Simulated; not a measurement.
# MnNi2S4, r2SCAN: a self-consistent calculation at fixed positions

Program: an electronic-structure code (development build), plane waves with its own PAW datasets. The cell is a known structure type with other elements put in, at an estimated volume. It was generated, and needn't be a real material.

## Input

Lengths are in Å, energies in eV and positions fractional. Keys for the starting density, mixing and convergence are left out.

```yaml
crystal:
  lattice:
    - [0.0, 3.43940535, 0.0]
    - [5.97370444, 0.0, 0.0]
    - [-2.88420279, 1.71970318, -5.60065955]
  atoms:
    - { symbol: Mn, position: [0.5, 0.5, 0.0] }
    - { symbol: Ni, position: [0.242, 0.7673, 0.516] }
    - { symbol: Ni, position: [0.758, 0.2327, 0.484] }
    - { symbol: S, position: [0.87, 0.478, 0.26] }
    - { symbol: S, position: [0.13, 0.522, 0.74] }
    - { symbol: S, position: [0.381, 0.942, 0.238] }
    - { symbol: S, position: [0.619, 0.058, 0.762] }
kpoints:
  mp_grid: { grid: [6, 4, 3], shift: [0.0, 0.0, 0.0] }
magnetization:
  spin_polarized: false
scf:
  occupations: { method: fermi_dirac }
  lower_state_search: "off"
hamiltonian:
  pseudopotentials: { kind: paw }
  xc: r2scan
basis:
  ecutwfc: 500
```

## Result

- Free energy: -19219.4710 eV per cell, -2745.6387 eV per atom (its zero depends on the PAW datasets)
- Energy extrapolated to zero smearing: -19219.3331 eV per cell
- Valence electrons: 75
- k-points at the start of the run: 38
- Spin: not polarised

Electrons near each atom are the smooth valence density's integral over a sphere (radii in Å: Mn 1.40, Ni 1.38, S 1.32). The spheres may overlap, only waves up to 11 Å⁻¹ are summed, and the values aren't ionic charges.

| Atom | Electrons |
|---|---|
| Mn 1 | 14.61 |
| Ni 2 | 17.53 |
| Ni 3 | 17.53 |
| S 4 | 5.37 |
| S 5 | 5.37 |
| S 6 | 5.27 |
| S 7 | 5.27 |

Long-wave Fourier components of the smooth valence density, as its integral over the cell times exp(-iG·r), in electrons:

| h k l | d, Å | Re | Im |
|---|---|---|---|
| 0 0 1 | 5.601 | -19.2 | 0.00 |
| 0 1 0 | 5.311 | -10.0 | 0.00 |
| 0 1 -1 | 5.231 | -14.1 | 0.00 |
| 1 0 1 | 3.288 | -9.75 | 0.00 |
| 1 0 0 | 3.288 | -9.75 | 0.00 |
| 0 1 1 | 3.192 | -14.6 | 0.00 |
| 0 1 -2 | 3.140 | -13.2 | 0.00 |
| 0 2 -1 | 2.986 | 32.4 | 0.00 |
| 1 1 0 | 2.981 | 32.1 | 0.00 |
| 1 -1 1 | 2.981 | 32.1 | 0.00 |
| 0 0 2 | 2.800 | 26.6 | 0.00 |
| 0 2 0 | 2.655 | -8.44 | 0.00 |
| 1 1 1 | 2.641 | -22.3 | 0.00 |
| 1 -1 0 | 2.641 | -22.3 | 0.00 |

This state isn't known to be the ground state.
